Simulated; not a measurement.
# V2Cl2O2, LDA: a self-consistent calculation at fixed positions

Program: an electronic-structure code (development build), plane waves with its own PAW datasets. The cell is strained, with displaced atoms. It was generated, and needn't be a real material.

## Input

Lengths are in Å, energies in eV and positions fractional. Keys for the starting density, mixing and convergence are left out.

```yaml
crystal:
  lattice:
    - [3.905163, 0.110213, -0.031447]
    - [0.096218, 3.433515, -0.021173]
    - [-0.065805, -0.050752, 7.958315]
  atoms:
    - { symbol: V, position: [0.034326, 0.615264, 0.122424] }
    - { symbol: V, position: [0.52508, 0.002094, 0.864706] }
    - { symbol: Cl, position: [0.972518, 0.000817, 0.328802] }
    - { symbol: Cl, position: [0.52666, 0.46855, 0.661697] }
    - { symbol: O, position: [0.005076, 0.921618, 0.930884] }
    - { symbol: O, position: [0.4747, 0.498295, 0.022889] }
kpoints:
  mp_grid: { grid: [5, 5, 3], shift: [0.5, 0.5, 0.0] }
magnetization:
  spin_polarized: false
scf:
  occupations: { method: gaussian, width: 0.0139 }
  lower_state_search: "off"
hamiltonian:
  pseudopotentials: { kind: paw }
  xc: lda
basis:
  ecutwfc: 420
```

## Result

- Free energy: -8922.5934 eV per cell, -1487.0989 eV per atom (its zero depends on the PAW datasets)
- Energy extrapolated to zero smearing: -8922.5924 eV per cell
- Valence electrons: 52
- k-points at the start of the run: 38
- Spin: not polarised

Electrons near each atom are the smooth valence density's integral over a sphere (radii in Å: V 1.40, Cl 1.28, O 0.95). The spheres may overlap, only waves up to 11 Å⁻¹ are summed, and the values aren't ionic charges.

| Atom | Electrons |
|---|---|
| V 1 | 12.70 |
| V 2 | 12.41 |
| Cl 3 | 6.27 |
| Cl 4 | 6.23 |
| O 5 | 5.66 |
| O 6 | 5.62 |

Long-wave Fourier components of the smooth valence density, as its integral over the cell times exp(-iG·r), in electrons:

| h k l | d, Å | Re | Im |
|---|---|---|---|
| 0 0 1 | 7.957 | 21.1 | 2.11 |
| 0 0 2 | 3.979 | 2.52 | 2.06 |
| 1 0 0 | 3.900 | -0.06 | 0.05 |
| 1 0 -1 | 3.524 | 2.79 | 15.4 |
| 1 0 1 | 3.480 | -2.13 | -19.3 |
| 0 1 0 | 3.429 | 1.77 | 7.28 |
| 0 1 -1 | 3.163 | -3.37 | -0.42 |
| 0 1 1 | 3.136 | 4.08 | 13.0 |
| 1 0 -2 | 2.807 | 2.64 | 4.18 |
| 1 0 2 | 2.763 | -3.33 | -7.19 |
| 0 0 3 | 2.652 | -0.86 | 1.34 |
| 1 1 0 | 2.650 | 1.47 | 10.6 |
| 0 1 -2 | 2.613 | -6.07 | -19.8 |
| 0 1 2 | 2.582 | 0.07 | 22.8 |

This state isn't known to be the ground state.
